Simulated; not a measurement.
# P, a composed functional: a self-consistent calculation at fixed positions

Program: an electronic-structure code (development build), plane waves with its own PAW datasets. The system is an isolated atom, molecule or cluster in a periodic box.

## Input

Lengths are in Å, energies in eV and positions fractional. Keys for the starting density, mixing and convergence are left out.

```yaml
crystal:
  lattice:
    - [10.887346, 0.0, 0.0]
    - [0.0, 10.887346, 0.0]
    - [0.0, 0.0, 10.887346]
  atoms:
    - { symbol: P, position: [0.5, 0.5, 0.5], spin: 3.0 }
kpoints:
  mp_grid: { grid: [1, 1, 1], shift: [0, 0, 0] }
magnetization:
  spin_polarized: true
scf:
  occupations: { method: fermi_dirac, width: 0.0453 }
hamiltonian:
  pseudopotentials: { kind: paw }
  xc: { preset: r2scan0, exx: 0.054 }
basis:
  ecutwfc: 500
```

## Result

- Free energy: -755.7597 eV per cell, -755.7597 eV per atom (its zero depends on the PAW datasets)
- Valence electrons: 5
- k-points at the start of the run: 1
- Spin: collinear
- Total spin moment of the cell: about 3.0 μB

Electrons near each atom are the smooth valence density's integral over a sphere (radii in Å: P 1.39). The spheres may overlap, only waves up to 11 Å⁻¹ are summed, and the values aren't ionic charges. The spin moments are the program's own, from other spheres that don't overlap.

| Atom | Electrons | Spin moment, μB |
|---|---|---|
| P 1 | 3.74 | 3.00 |

Long-wave Fourier components of the smooth valence density, as its integral over the cell times exp(-iG·r), in electrons:

| h k l | d, Å | Re | Im |
|---|---|---|---|
| 0 0 1 | 10.887 | -4.59 | 0.00 |
| 0 1 0 | 10.887 | -4.59 | 0.00 |
| 1 0 0 | 10.887 | -4.59 | 0.00 |
| 0 1 1 | 7.699 | 4.22 | 0.00 |
| 0 1 -1 | 7.699 | 4.22 | 0.00 |
| 1 0 1 | 7.699 | 4.22 | 0.00 |
| 1 0 -1 | 7.699 | 4.22 | 0.00 |
| 1 1 0 | 7.699 | 4.22 | 0.00 |
| 1 -1 0 | 7.699 | 4.22 | 0.00 |
| 1 1 1 | 6.286 | -3.88 | 0.00 |
| 1 1 -1 | 6.286 | -3.88 | 0.00 |
| 1 -1 1 | 6.286 | -3.88 | 0.00 |
| 1 -1 -1 | 6.286 | -3.88 | 0.00 |
| 0 0 2 | 5.444 | 3.57 | 0.00 |

This state isn't known to be the ground state.
